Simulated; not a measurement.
# F6VHf, PBE +U: a self-consistent calculation at fixed positions

Program: an electronic-structure code (development build), plane waves with its own PAW datasets. The cell is strained, with displaced atoms. It was generated, and needn't be a real material.

## Input

Lengths are in Å, energies in eV and positions fractional. Keys for the starting density, mixing and convergence are left out.

```yaml
crystal:
  lattice:
    - [-0.073788, 4.296456, 4.188808]
    - [4.112712, 0.128902, 3.986118]
    - [4.012166, 3.99322, 0.229448]
  atoms:
    - { symbol: F, position: [0.254584, 0.246712, 0.76736] }
    - { symbol: F, position: [0.716731, 0.765176, 0.286162] }
    - { symbol: F, position: [0.765184, 0.235308, 0.235498] }
    - { symbol: F, position: [0.258793, 0.732919, 0.764328] }
    - { symbol: F, position: [0.233772, 0.767965, 0.236576] }
    - { symbol: F, position: [0.781899, 0.23376, 0.75514] }
    - { symbol: V, position: [0.497045, 0.483736, 0.499217] }
    - { symbol: Hf, position: [0.980731, 0.020935, 0.014005] }
kpoints:
  mp_grid: { grid: [4, 4, 4], shift: [0.0, 0.0, 0.5] }
magnetization:
  spin_polarized: true
scf:
  occupations: { method: fermi_dirac, width: 0.1388 }
hamiltonian:
  pseudopotentials: { kind: paw }
  xc: pbe
  hubbard:
    projectors: all-electron-ortho-atomic
    sites: [{ species: V, l: d, u: 5.8, j: 0.84 }]
total_charge: 1
basis:
  ecutwfc: 420
```

## Result

- Free energy: -23496.0018 eV per cell, -2937.0002 eV per atom (its zero depends on the PAW datasets)
- Energy extrapolated to zero smearing: -23496.0018 eV per cell
- Valence electrons: 80
- k-points at the start of the run: 32
- Spin: collinear
- Total spin moment of the cell: about 2.0 μB

Electrons near each atom are the smooth valence density's integral over a sphere (radii in Å: F 0.96, V 1.40, Hf 1.40). The spheres may overlap, only waves up to 11 Å⁻¹ are summed, and the values aren't ionic charges. The spin moments are the program's own, from other spheres that don't overlap.

| Atom | Electrons | Spin moment, μB |
|---|---|---|
| F 1 | 6.78 | 0.01 |
| F 2 | 6.73 | 0.00 |
| F 3 | 6.86 | 0.00 |
| F 4 | 6.68 | 0.00 |
| F 5 | 6.75 | 0.00 |
| F 6 | 6.79 | 0.00 |
| V 7 | 11.79 | 1.51 |
| Hf 8 | 24.87 | 0.00 |

Eigenvalues of the Hubbard occupation matrices (spin up; spin down):

- V 7 3d: 0.07 0.12 0.18 0.99 0.99; 0.03 0.04 0.07 0.12 0.17

Long-wave Fourier components of the smooth valence density, as its integral over the cell times exp(-iG·r), in electrons:

| h k l | d, Å | Re | Im |
|---|---|---|---|
| 1 0 0 | 4.896 | 11.8 | 2.03 |
| 1 1 1 | 4.784 | 13.3 | -3.23 |
| 0 1 0 | 4.575 | 12.9 | -3.65 |
| 0 0 1 | 4.428 | 12.0 | -1.67 |
| 0 1 1 | 4.096 | 41.2 | -6.92 |
| 1 0 1 | 4.060 | 41.9 | -0.73 |
| 1 1 0 | 3.956 | 41.4 | -0.10 |
| 2 1 1 | 2.998 | 14.6 | 2.12 |
| 1 -1 0 | 2.948 | 13.8 | 7.38 |
| 1 2 1 | 2.860 | 13.5 | -2.17 |
| 1 0 -1 | 2.831 | 14.0 | 0.94 |
| 1 1 2 | 2.823 | 13.3 | -5.29 |
| 0 1 -1 | 2.692 | 13.4 | 0.01 |
| 2 0 1 | 2.550 | 2.34 | 2.41 |

This state isn't known to be the ground state.
